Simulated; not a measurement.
# K4Ag2As2, PBE: a self-consistent calculation at fixed positions

Program: an electronic-structure code (development build), plane waves with its own PAW datasets. The cell is strained, with displaced atoms. It was generated, and needn't be a real material.

## Input

Lengths are in Å, energies in eV and positions fractional. Keys for the starting density, mixing and convergence are left out.

```yaml
crystal:
  lattice:
    - [5.004406, 3.932567, 0.168007]
    - [5.045874, -3.985031, 0.163538]
    - [-0.199192, -0.003397, -6.042109]
  atoms:
    - { symbol: K, position: [0.700505, 0.947206, 0.734476] }
    - { symbol: K, position: [0.304577, 0.024028, 0.261822] }
    - { symbol: K, position: [0.970728, 0.681544, 0.266883] }
    - { symbol: K, position: [0.024739, 0.347325, 0.754004] }
    - { symbol: Ag, position: [0.461881, 0.503029, 0.996633] }
    - { symbol: Ag, position: [0.512231, 0.49302, 0.468622] }
    - { symbol: As, position: [0.265229, 0.749992, 0.775114] }
    - { symbol: As, position: [0.779685, 0.259153, 0.246451] }
kpoints:
  mp_grid: { grid: [3, 3, 3], shift: [0.0, 0.5, 0.5] }
magnetization:
  spin_polarized: false
scf:
  occupations: { method: fermi_dirac }
  lower_state_search: "off"
hamiltonian:
  pseudopotentials: { kind: paw }
  xc: pbe
basis:
  ecutwfc: 420
```

## Result

- Free energy: -31047.0050 eV per cell, -3880.8756 eV per atom (its zero depends on the PAW datasets)
- Energy extrapolated to zero smearing: -31047.0048 eV per cell
- Valence electrons: 104
- k-points at the start of the run: 14
- Spin: not polarised

Electrons near each atom are the smooth valence density's integral over a sphere (radii in Å: K 1.40, Ag 1.40, As 1.40). The spheres may overlap, only waves up to 11 Å⁻¹ are summed, and the values aren't ionic charges.

| Atom | Electrons |
|---|---|
| K 1 | 7.84 |
| K 2 | 7.84 |
| K 3 | 7.86 |
| K 4 | 7.85 |
| Ag 5 | 18.24 |
| Ag 6 | 18.11 |
| As 7 | 14.22 |
| As 8 | 14.08 |

Long-wave Fourier components of the smooth valence density, as the integral over the cell of the density times exp(-iG·r), in electrons:

| h k l | d, Å | Re | Im |
|---|---|---|---|
| 0 1 0 | 6.247 | -28.0 | 1.58 |
| 1 0 0 | 6.184 | -22.5 | -2.63 |
| 0 0 1 | 6.032 | 0.89 | -3.12 |
| 1 1 0 | 5.017 | 41.3 | -1.22 |
| 0 1 -1 | 4.428 | 15.5 | -0.37 |
| 1 0 -1 | 4.411 | -14.8 | -6.36 |
| 0 1 1 | 4.256 | -17.6 | 3.77 |
| 1 0 1 | 4.230 | 14.2 | -7.21 |
| 1 1 -1 | 3.989 | 5.65 | 6.72 |
| 1 -1 0 | 3.959 | 0.11 | 4.39 |
| 1 1 1 | 3.738 | 0.04 | -1.14 |
| 1 -1 -1 | 3.312 | 19.1 | 8.01 |
| 1 -1 1 | 3.307 | -22.8 | 3.62 |
| 0 2 0 | 3.124 | 9.26 | 4.44 |

This state isn't known to be the ground state.
